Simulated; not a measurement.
# Ni4V2, r2SCANh: a self-consistent calculation at fixed positions

Program: an electronic-structure code (development build), plane waves with its own PAW datasets. The cell is a known structure type with other elements put in, at an estimated volume. It was generated, and needn't be a real material.

## Input

Lengths are in Å, energies in eV and positions fractional. Keys for the starting density, mixing and convergence are left out.

```yaml
crystal:
  lattice:
    - [0.0, 3.32341907, 3.32341907]
    - [3.32341907, 0.0, 3.32341907]
    - [3.32341907, 3.32341907, 0.0]
  atoms:
    - { symbol: Ni, position: [0.625, 0.625, 0.625], spin: 2.0 }
    - { symbol: Ni, position: [0.125, 0.625, 0.625], spin: 2.0 }
    - { symbol: Ni, position: [0.625, 0.625, 0.125], spin: 2.0 }
    - { symbol: Ni, position: [0.625, 0.125, 0.625], spin: 2.0 }
    - { symbol: V, position: [0.0, 0.0, 0.0], spin: 2.0 }
    - { symbol: V, position: [0.25, 0.25, 0.25], spin: 2.0 }
kpoints:
  mp_grid: { grid: [3, 3, 3], shift: [0, 0, 0] }
magnetization:
  spin_polarized: true
scf:
  occupations: { method: gaussian, width: 0.0135 }
hamiltonian:
  pseudopotentials: { kind: paw }
  xc: r2scanh
basis:
  ecutwfc: 500
```

## Result

The hybrid ran on the mesh above. Its free energy and density were then corrected to a 5×5×5 mesh, by adding the change that an r2SCAN run showed between the two meshes.

- Free energy: -29208.6985 eV per cell, -4868.1164 eV per atom (its zero depends on the PAW datasets)
- Valence electrons: 98
- Spin: collinear
- Total spin moment of the cell: about 4.2 μB

Electrons near each atom are the smooth valence density's integral over a sphere (radii in Å: Ni 1.38, V 1.40). The spheres may overlap, only waves up to 11 Å⁻¹ are summed, and the values aren't ionic charges. The spin moments are the program's own, from other spheres that don't overlap.

| Atom | Electrons | Spin moment, μB |
|---|---|---|
| Ni 1 | 18.05 | 0.31 |
| Ni 2 | 18.04 | 0.34 |
| Ni 3 | 18.04 | 0.34 |
| Ni 4 | 18.04 | 0.32 |
| V 5 | 11.95 | 1.86 |
| V 6 | 11.95 | 1.79 |

Long-wave Fourier components of the smooth valence density, as the integral over the cell of the density times exp(-iG·r), in electrons:

| h k l | d, Å | Re | Im |
|---|---|---|---|
| 0 0 1 | 3.838 | -11.7 | 11.7 |
| 0 1 0 | 3.838 | -11.7 | 11.7 |
| 1 0 0 | 3.838 | -11.7 | 11.7 |
| 1 1 1 | 3.838 | -11.7 | -11.7 |
| 0 1 -1 | 2.350 | 13.4 | 0.00 |
| 1 0 -1 | 2.350 | 13.4 | 0.00 |
| 1 1 2 | 2.350 | 13.4 | 0.00 |
| 1 -1 0 | 2.350 | 13.4 | 0.00 |
| 1 2 1 | 2.350 | 13.4 | 0.00 |
| 2 1 1 | 2.350 | 13.4 | 0.00 |
| 0 1 2 | 2.004 | 20.5 | 20.5 |
| 0 2 1 | 2.004 | 20.5 | 20.5 |
| 1 0 2 | 2.004 | 20.5 | 20.5 |
| 1 1 -1 | 2.004 | 20.5 | -20.5 |

This state isn't known to be the ground state. The atoms' spin moments are those before the correction to the finer mesh.
